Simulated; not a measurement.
# EuIn2As2, PBE +U: a self-consistent calculation at fixed positions

Program: an electronic-structure code (development build), plane waves with its own PAW datasets. The cell is strained, with displaced atoms. It was generated, and needn't be a real material.

## Input

Lengths are in Å, energies in eV and positions fractional. Keys for the starting density, mixing and convergence are left out.

```yaml
crystal:
  lattice:
    - [2.14532, 3.720425, 0.00025]
    - [-2.125999, 3.70927, -0.024932]
    - [0.046157, -2.50633, 9.002587]
  atoms:
    - { symbol: Eu, position: [0.436266, 0.496411, 0.519462] }
    - { symbol: In, position: [0.625367, 0.742191, 0.148516] }
    - { symbol: In, position: [0.231432, 0.265685, 0.87233] }
    - { symbol: As, position: [0.181406, 0.101982, 0.309512] }
    - { symbol: As, position: [0.879401, 0.907918, 0.714928] }
kpoints:
  mp_grid: { grid: [5, 5, 2], shift: [0.0, 0.5, 0.5] }
magnetization:
  spin_polarized: true
scf:
  occupations: { method: fermi_dirac }
hamiltonian:
  pseudopotentials: { kind: paw }
  xc: pbe
  hubbard:
    projectors: all-electron-ortho-atomic
    sites: [{ species: Eu, l: f, u_eff: 7.13 }]
basis:
  ecutwfc: 420
```

## Result

- Free energy: -29675.3305 eV per cell, -5935.0661 eV per atom (its zero depends on the PAW datasets)
- Energy extrapolated to zero smearing: -29675.2943 eV per cell
- Valence electrons: 73
- k-points at the start of the run: 25
- Spin: collinear
- Total spin moment of the cell: about 7.0 μB

Electrons near each atom are the smooth valence density's integral over a sphere (radii in Å: Eu 1.40, In 1.40, As 1.40). The spheres may overlap, only waves up to 11 Å⁻¹ are summed, and the values aren't ionic charges. The spin moments are the program's own, from other spheres that don't overlap.

| Atom | Electrons | Spin moment, μB |
|---|---|---|
| Eu 1 | 14.95 | 6.80 |
| In 2 | 11.42 | 0.00 |
| In 3 | 11.33 | 0.00 |
| As 4 | 14.21 | -0.02 |
| As 5 | 14.08 | -0.02 |

Eigenvalues of the Hubbard occupation matrices (spin up; spin down):

- Eu 1 4f: 0.98 0.99 0.99 0.99 0.99 0.99 1.00; 0.00 0.00 0.00 0.00 0.00 0.00 0.00

Long-wave Fourier components of the smooth valence density, as the integral over the cell of the density times exp(-iG·r), in electrons:

| h k l | d, Å | Re | Im |
|---|---|---|---|
| 0 0 1 | 8.994 | -8.34 | 1.53 |
| 0 0 2 | 4.497 | -11.1 | 0.48 |
| 1 1 -1 | 3.683 | 7.16 | -11.5 |
| 1 0 0 | 3.680 | -2.67 | -9.53 |
| 0 1 0 | 3.654 | 5.93 | -0.82 |
| 0 1 -1 | 3.575 | 4.05 | 1.36 |
| 1 1 0 | 3.575 | -3.95 | -1.91 |
| 1 0 -1 | 3.572 | 9.31 | -3.82 |
| 1 1 -2 | 3.263 | 3.52 | 12.0 |
| 1 0 1 | 3.261 | -1.77 | 11.3 |
| 0 1 1 | 3.222 | 5.10 | -0.29 |
| 0 1 -2 | 3.068 | -44.8 | -6.71 |
| 1 1 1 | 3.050 | -40.9 | -1.98 |
| 1 0 -2 | 3.048 | -38.3 | -12.5 |

This state isn't known to be the ground state.
